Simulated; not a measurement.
# In4La2, PBE: a self-consistent calculation at fixed positions

Program: an electronic-structure code (development build), plane waves with its own PAW datasets. The cell is a known structure type with other elements put in, then strained and with its atoms displaced. It was generated, and needn't be a real material.

## Input

Lengths are in Å, energies in eV and positions fractional. Keys for the starting density, mixing and convergence are left out.

```yaml
crystal:
  lattice:
    - [0.035145, 4.264124, 4.248545]
    - [4.225443, 0.028865, 4.254825]
    - [4.262235, 4.307196, -0.007927]
  atoms:
    - { symbol: In, position: [0.697143, 0.603454, 0.602743] }
    - { symbol: In, position: [0.120328, 0.62175, 0.630642] }
    - { symbol: In, position: [0.614026, 0.646973, 0.126916] }
    - { symbol: In, position: [0.608463, 0.14858, 0.641743] }
    - { symbol: La, position: [0.978937, 0.98253, 0.056034] }
    - { symbol: La, position: [0.238437, 0.241331, 0.253879] }
kpoints:
  mp_grid: { grid: [4, 4, 4], shift: [0.5, 0.5, 0.5] }
magnetization:
  spin_polarized: false
scf:
  occupations: { method: gaussian, width: 0.1005 }
  lower_state_search: "off"
hamiltonian:
  pseudopotentials: { kind: paw }
  xc: pbe
basis:
  ecutwfc: 420
```

## Result

- Free energy: -34893.7001 eV per cell, -5815.6167 eV per atom (its zero depends on the PAW datasets)
- Energy extrapolated to zero smearing: -34893.6893 eV per cell
- Valence electrons: 74
- k-points at the start of the run: 32
- Spin: not polarised

Electrons near each atom are the smooth valence density's integral over a sphere (radii in Å: In 1.40, La 1.40). The spheres may overlap, only waves up to 11 Å⁻¹ are summed, and the values aren't ionic charges.

| Atom | Electrons |
|---|---|
| In 1 | 11.64 |
| In 2 | 11.62 |
| In 3 | 11.58 |
| In 4 | 11.58 |
| La 5 | 8.28 |
| La 6 | 8.27 |

Long-wave Fourier components of the smooth valence density, as its integral over the cell times exp(-iG·r), in electrons:

| h k l | d, Å | Re | Im |
|---|---|---|---|
| 0 0 1 | 4.942 | -8.04 | 4.70 |
| 1 1 1 | 4.930 | -8.53 | -7.99 |
| 0 1 0 | 4.886 | -8.22 | 6.98 |
| 1 0 0 | 4.876 | -4.01 | 9.78 |
| 1 0 1 | 4.271 | -3.65 | -1.27 |
| 1 1 0 | 4.256 | -3.90 | 1.21 |
| 0 1 1 | 4.226 | 6.18 | -1.77 |
| 1 1 2 | 3.030 | 7.30 | -2.57 |
| 0 1 -1 | 3.019 | 7.48 | 3.77 |
| 2 1 1 | 3.010 | 9.27 | 4.56 |
| 1 0 -1 | 2.999 | 5.87 | -1.51 |
| 1 2 1 | 2.998 | 7.90 | 1.78 |
| 1 -1 0 | 2.979 | 6.51 | -4.42 |
| 1 0 2 | 2.587 | 12.5 | 9.70 |

This state isn't known to be the ground state.
